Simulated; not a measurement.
# NaIAg4Cd4, r2SCAN: a self-consistent calculation at fixed positions

Program: an electronic-structure code (development build), plane waves with its own PAW datasets. The cell is a stack of two films. It was generated, and needn't be a real material.

## Input

Lengths are in Å, energies in eV and positions fractional. Keys for the starting density, mixing and convergence are left out.

```yaml
crystal:
  lattice:
    - [4.742661, 0.000101, 0.000174]
    - [2.371418, 4.107135, -0.000639]
    - [0.000435, -0.002099, 11.865461]
  atoms:
    - { symbol: Na, position: [0.482444, 0.267232, 0.243685] }
    - { symbol: I, position: [0.801095, 0.611207, 0.075279] }
    - { symbol: Ag, position: [0.718501, 0.815559, 0.368094] }
    - { symbol: Ag, position: [0.394026, 0.471191, 0.538018] }
    - { symbol: Ag, position: [0.06711, 0.132935, 0.710368] }
    - { symbol: Ag, position: [0.742302, 0.803752, 0.876963] }
    - { symbol: Cd, position: [0.052961, 0.11827, 0.442059] }
    - { symbol: Cd, position: [0.73709, 0.800837, 0.622001] }
    - { symbol: Cd, position: [0.400228, 0.478747, 0.78734] }
    - { symbol: Cd, position: [0.050592, 0.155332, 0.947352] }
kpoints:
  mp_grid: { grid: [5, 5, 2], shift: [0.0, 0.0, 0.0] }
magnetization:
  spin_polarized: false
scf:
  occupations: { method: fermi_dirac }
  lower_state_search: "off"
hamiltonian:
  pseudopotentials: { kind: paw }
  xc: r2scan
basis:
  ecutwfc: 500
```

## Result

- Free energy: -72503.9327 eV per cell, -7250.3933 eV per atom (its zero depends on the PAW datasets)
- Energy extrapolated to zero smearing: -72503.8885 eV per cell
- Valence electrons: 182
- k-points at the start of the run: 26
- Spin: not polarised

Electrons near each atom are the smooth valence density's integral over a sphere (radii in Å: Na 1.40, I 1.40, Ag 1.40, Cd 1.40). The spheres may overlap, only waves up to 11 Å⁻¹ are summed, and the values aren't ionic charges.

| Atom | Electrons |
|---|---|
| Na 1 | 8.35 |
| I 2 | 15.32 |
| Ag 3 | 18.05 |
| Ag 4 | 18.03 |
| Ag 5 | 18.07 |
| Ag 6 | 18.23 |
| Cd 7 | 18.73 |
| Cd 8 | 18.72 |
| Cd 9 | 18.75 |
| Cd 10 | 18.93 |

Long-wave Fourier components of the smooth valence density, as its integral over the cell times exp(-iG·r), in electrons:

| h k l | d, Å | Re | Im |
|---|---|---|---|
| 0 0 1 | 11.866 | -16.2 | 37.1 |
| 0 0 2 | 5.933 | 11.7 | 18.7 |
| 1 1 0 | 4.107 | -17.2 | -9.28 |
| 1 0 0 | 4.107 | 10.8 | 21.8 |
| 0 1 0 | 4.107 | 5.80 | 3.96 |
| 0 0 3 | 3.955 | 3.25 | -5.29 |
| 0 1 -1 | 3.882 | -6.83 | 1.99 |
| 1 0 1 | 3.881 | 21.5 | 12.0 |
| 1 1 -1 | 3.881 | -11.3 | -24.7 |
| 1 1 1 | 3.881 | -7.89 | -1.81 |
| 1 0 -1 | 3.881 | -0.01 | 4.41 |
| 0 1 1 | 3.881 | -6.72 | -3.27 |
| 0 1 -2 | 3.377 | 0.22 | -17.4 |
| 1 0 2 | 3.377 | 19.2 | 11.3 |

This state isn't known to be the ground state.
